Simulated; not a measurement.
# Al8Tb4Ge4Ni2, PBE: a self-consistent calculation at fixed positions

Program: an electronic-structure code (development build), plane waves with its own PAW datasets. The cell is a crystal's, with a point defect. It was generated, and needn't be a real material.

## Input

Lengths are in Å, energies in eV and positions fractional. Keys for the starting density, mixing and convergence are left out.

```yaml
crystal:
  lattice:
    - [0.20489, 8.479895, -0.031021]
    - [4.271297, 0.102445, 0.095519]
    - [1.963428, 2.207479, -10.085855]
  atoms:
    - { symbol: Al, position: [0.024344, 0.567458, 0.869661] }
    - { symbol: Al, position: [0.532349, 0.555858, 0.867673] }
    - { symbol: Al, position: [0.281371, 0.070543, 0.865405] }
    - { symbol: Al, position: [0.793451, 0.06166, 0.861297] }
    - { symbol: Al, position: [0.463592, 0.432931, 0.127637] }
    - { symbol: Al, position: [0.970983, 0.427926, 0.133561] }
    - { symbol: Al, position: [0.219388, 0.929458, 0.128659] }
    - { symbol: Al, position: [0.723409, 0.934142, 0.13275] }
    - { symbol: Tb, position: [0.090423, 0.17535, 0.627204] }
    - { symbol: Tb, position: [0.588009, 0.183089, 0.633037] }
    - { symbol: Tb, position: [0.406416, 0.809722, 0.366901] }
    - { symbol: Tb, position: [0.903882, 0.819237, 0.376192] }
    - { symbol: Ge, position: [0.170771, 0.332412, 0.32367] }
    - { symbol: Ge, position: [0.669611, 0.330142, 0.322027] }
    - { symbol: Ni, position: [0.333306, 0.667067, 0.670707] }
    - { symbol: Ge, position: [0.827266, 0.658632, 0.677721] }
    - { symbol: Ge, position: [0.005517, 0.990021, 0.004907] }
    - { symbol: Ni, position: [0.504982, 0.997499, 0.997814] }
kpoints:
  mp_grid: { grid: [2, 4, 2], shift: [0.0, 0.5, 0.0] }
magnetization:
  spin_polarized: false
scf:
  occupations: { method: fermi_dirac }
  lower_state_search: "off"
hamiltonian:
  pseudopotentials: { kind: paw }
  xc: pbe
basis:
  ecutwfc: 420
```

## Result

- Free energy: -72920.2149 eV per cell, -4051.1231 eV per atom (its zero depends on the PAW datasets)
- Energy extrapolated to zero smearing: -72918.5000 eV per cell
- Valence electrons: 192
- k-points at the start of the run: 8
- Spin: not polarised

Electrons near each atom are the smooth valence density's integral over a sphere (radii in Å: Al 1.40, Tb 1.40, Ge 1.40, Ni 1.38). The spheres may overlap, only waves up to 11 Å⁻¹ are summed, and the values aren't ionic charges.

| Atom | Electrons |
|---|---|
| Al 1 | 2.16 |
| Al 2 | 2.08 |
| Al 3 | 2.10 |
| Al 4 | 2.14 |
| Al 5 | 2.09 |
| Al 6 | 2.21 |
| Al 7 | 2.16 |
| Al 8 | 2.12 |
| Tb 9 | 16.86 |
| Tb 10 | 16.86 |
| Tb 11 | 16.88 |
| Tb 12 | 16.89 |
| Ge 13 | 12.95 |
| Ge 14 | 12.95 |
| Ni 15 | 17.35 |
| Ge 16 | 12.97 |
| Ge 17 | 13.51 |
| Ni 18 | 17.86 |

Long-wave Fourier components of the smooth valence density, as its integral over the cell times exp(-iG·r), in electrons:

| h k l | d, Å | Re | Im |
|---|---|---|---|
| 0 0 1 | 10.118 | -30.6 | 3.61 |
| 1 0 0 | 8.278 | -6.72 | -3.30 |
| 1 0 1 | 7.204 | -1.10 | -0.39 |
| 1 0 -1 | 5.827 | -5.79 | 4.36 |
| 0 0 2 | 5.059 | -7.33 | -4.31 |
| 1 0 2 | 4.795 | -4.62 | 2.53 |
| 0 1 0 | 4.211 | 25.4 | 4.52 |
| 2 0 1 | 4.154 | 23.5 | -4.60 |
| 2 0 0 | 4.139 | 23.5 | 3.11 |
| 0 1 1 | 4.136 | 21.5 | -3.09 |
| 1 0 -2 | 3.958 | 2.78 | 0.04 |
| 1 1 1 | 3.854 | -6.65 | 3.40 |
| 1 1 0 | 3.771 | 1.10 | -0.14 |
| 1 -1 0 | 3.736 | -5.28 | 3.31 |

This state isn't known to be the ground state.
